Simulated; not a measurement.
# Sr2Sn4P4, PBE: a self-consistent calculation at fixed positions

Program: an electronic-structure code (development build), plane waves with its own PAW datasets. The cell is a known structure type with other elements put in, at an estimated volume. It was generated, and needn't be a real material.

## Input

Lengths are in Å, energies in eV and positions fractional. Keys for the starting density, mixing and convergence are left out.

```yaml
crystal:
  lattice:
    - [2.047138, 3.545746, 0.0]
    - [-2.047138, 3.545746, 0.0]
    - [0.0, 0.0, 17.811025]
  atoms:
    - { symbol: Sr, position: [0.0, 0.0, 0.5] }
    - { symbol: Sr, position: [0.0, 0.0, 0.0] }
    - { symbol: Sn, position: [0.6667, 0.6666, 0.32753] }
    - { symbol: Sn, position: [0.3334, 0.3333, 0.82753] }
    - { symbol: Sn, position: [0.6667, 0.6666, 0.17247] }
    - { symbol: Sn, position: [0.3333, 0.3333, 0.67247] }
    - { symbol: P, position: [0.3333, 0.3334, 0.39116] }
    - { symbol: P, position: [0.6666, 0.6667, 0.89116] }
    - { symbol: P, position: [0.3333, 0.3334, 0.10884] }
    - { symbol: P, position: [0.6667, 0.6667, 0.60884] }
kpoints:
  mp_grid: { grid: [5, 5, 1], shift: [0.0, 0.0, 0.0] }
magnetization:
  spin_polarized: false
scf:
  occupations: { method: fermi_dirac }
  lower_state_search: "off"
hamiltonian:
  pseudopotentials: { kind: paw }
  xc: pbe
basis:
  ecutwfc: 420
```

## Result

- Free energy: -34210.7284 eV per cell, -3421.0728 eV per atom (its zero depends on the PAW datasets)
- Energy extrapolated to zero smearing: -34210.6021 eV per cell
- Valence electrons: 96
- k-points at the start of the run: 9
- Spin: not polarised

Electrons near each atom are the smooth valence density's integral over a sphere (radii in Å: Sr 1.40, Sn 1.40, P 1.39). The spheres may overlap, only waves up to 11 Å⁻¹ are summed, and the values aren't ionic charges.

| Atom | Electrons |
|---|---|
| Sr 1 | 8.10 |
| Sr 2 | 8.10 |
| Sn 3 | 12.32 |
| Sn 4 | 12.32 |
| Sn 5 | 12.32 |
| Sn 6 | 12.32 |
| P 7 | 4.55 |
| P 8 | 4.55 |
| P 9 | 4.55 |
| P 10 | 4.55 |

Long-wave Fourier components of the smooth valence density, as its integral over the cell times exp(-iG·r), in electrons:

| h k l | d, Å | Re | Im |
|---|---|---|---|
| 0 0 2 | 8.905 | -7.65 | 0.00 |
| 0 0 4 | 4.453 | -14.1 | 0.00 |
| 0 1 0 | 3.546 | -12.5 | 0.00 |
| 1 1 0 | 3.546 | -12.5 | 0.00 |
| 1 0 0 | 3.546 | -12.5 | 0.00 |
| 0 1 1 | 3.478 | 22.7 | 0.01 |
| 0 1 -1 | 3.478 | -22.7 | -0.01 |
| 1 1 1 | 3.478 | -22.7 | 0.00 |
| 1 1 -1 | 3.478 | 22.7 | 0.01 |
| 1 0 1 | 3.478 | 22.7 | 0.00 |
| 1 0 -1 | 3.478 | -22.7 | 0.01 |
| 0 1 2 | 3.294 | 19.3 | 0.00 |
| 0 1 -2 | 3.294 | 19.3 | 0.00 |
| 1 1 2 | 3.294 | 19.3 | 0.01 |

This state isn't known to be the ground state.
